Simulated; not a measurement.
# Tl3AsS3, PBE: a self-consistent calculation at fixed positions

Program: an electronic-structure code (development build), plane waves with its own PAW datasets. The cell is strained, with displaced atoms. It was generated, and needn't be a real material.

## Input

Lengths are in Å, energies in eV and positions fractional. Keys for the starting density, mixing and convergence are left out.

```yaml
crystal:
  lattice:
    - [6.14479, -0.04474, -0.020528]
    - [-1.72336, 5.848997, -0.081028]
    - [-1.682422, -2.264868, 5.567725]
  atoms:
    - { symbol: Tl, position: [0.015282, 0.997294, 0.599931] }
    - { symbol: Tl, position: [0.650189, 0.052602, 0.002287] }
    - { symbol: Tl, position: [0.000608, 0.590464, 0.980598] }
    - { symbol: As, position: [0.422456, 0.459225, 0.459397] }
    - { symbol: S, position: [0.469371, 0.470179, 0.087088] }
    - { symbol: S, position: [0.127704, 0.435971, 0.408815] }
    - { symbol: S, position: [0.484156, 0.083742, 0.45076] }
kpoints:
  mp_grid: { grid: [4, 4, 3], shift: [0.5, 0.0, 0.5] }
magnetization:
  spin_polarized: false
scf:
  occupations: { method: fermi_dirac }
  lower_state_search: "off"
hamiltonian:
  pseudopotentials: { kind: paw }
  xc: pbe
basis:
  ecutwfc: 420
```

## Result

- Free energy: -41892.9470 eV per cell, -5984.7067 eV per atom (its zero depends on the PAW datasets)
- Energy extrapolated to zero smearing: -41892.9428 eV per cell
- Valence electrons: 72
- k-points at the start of the run: 24
- Spin: not polarised

Electrons near each atom are the smooth valence density's integral over a sphere (radii in Å: Tl 1.40, As 1.40, S 1.32). The spheres may overlap, only waves up to 11 Å⁻¹ are summed, and the values aren't ionic charges.

| Atom | Electrons |
|---|---|
| Tl 1 | 11.13 |
| Tl 2 | 11.16 |
| Tl 3 | 11.14 |
| As 4 | 14.94 |
| S 5 | 5.18 |
| S 6 | 6.38 |
| S 7 | 5.17 |

Long-wave Fourier components of the smooth valence density, as its integral over the cell times exp(-iG·r), in electrons:

| h k l | d, Å | Re | Im |
|---|---|---|---|
| 0 0 1 | 5.528 | -4.66 | -2.51 |
| 1 0 0 | 5.432 | -3.12 | -3.36 |
| 0 1 0 | 5.368 | -5.94 | -5.93 |
| 0 1 -1 | 4.941 | 4.42 | -3.15 |
| 1 0 -1 | 4.934 | 7.85 | 4.96 |
| 1 -1 0 | 4.915 | 4.89 | 3.71 |
| 1 -1 1 | 3.696 | -21.3 | -1.00 |
| 1 -1 -1 | 3.651 | -27.0 | -3.20 |
| 1 1 -1 | 3.615 | -19.1 | 1.25 |
| 1 0 1 | 3.294 | 2.13 | 22.2 |
| 0 1 1 | 3.264 | -0.73 | 14.2 |
| 1 1 0 | 3.231 | 3.92 | 21.0 |
| 0 1 -2 | 2.979 | -7.50 | 8.88 |
| 1 0 -2 | 2.966 | -8.67 | 6.47 |

This state isn't known to be the ground state.
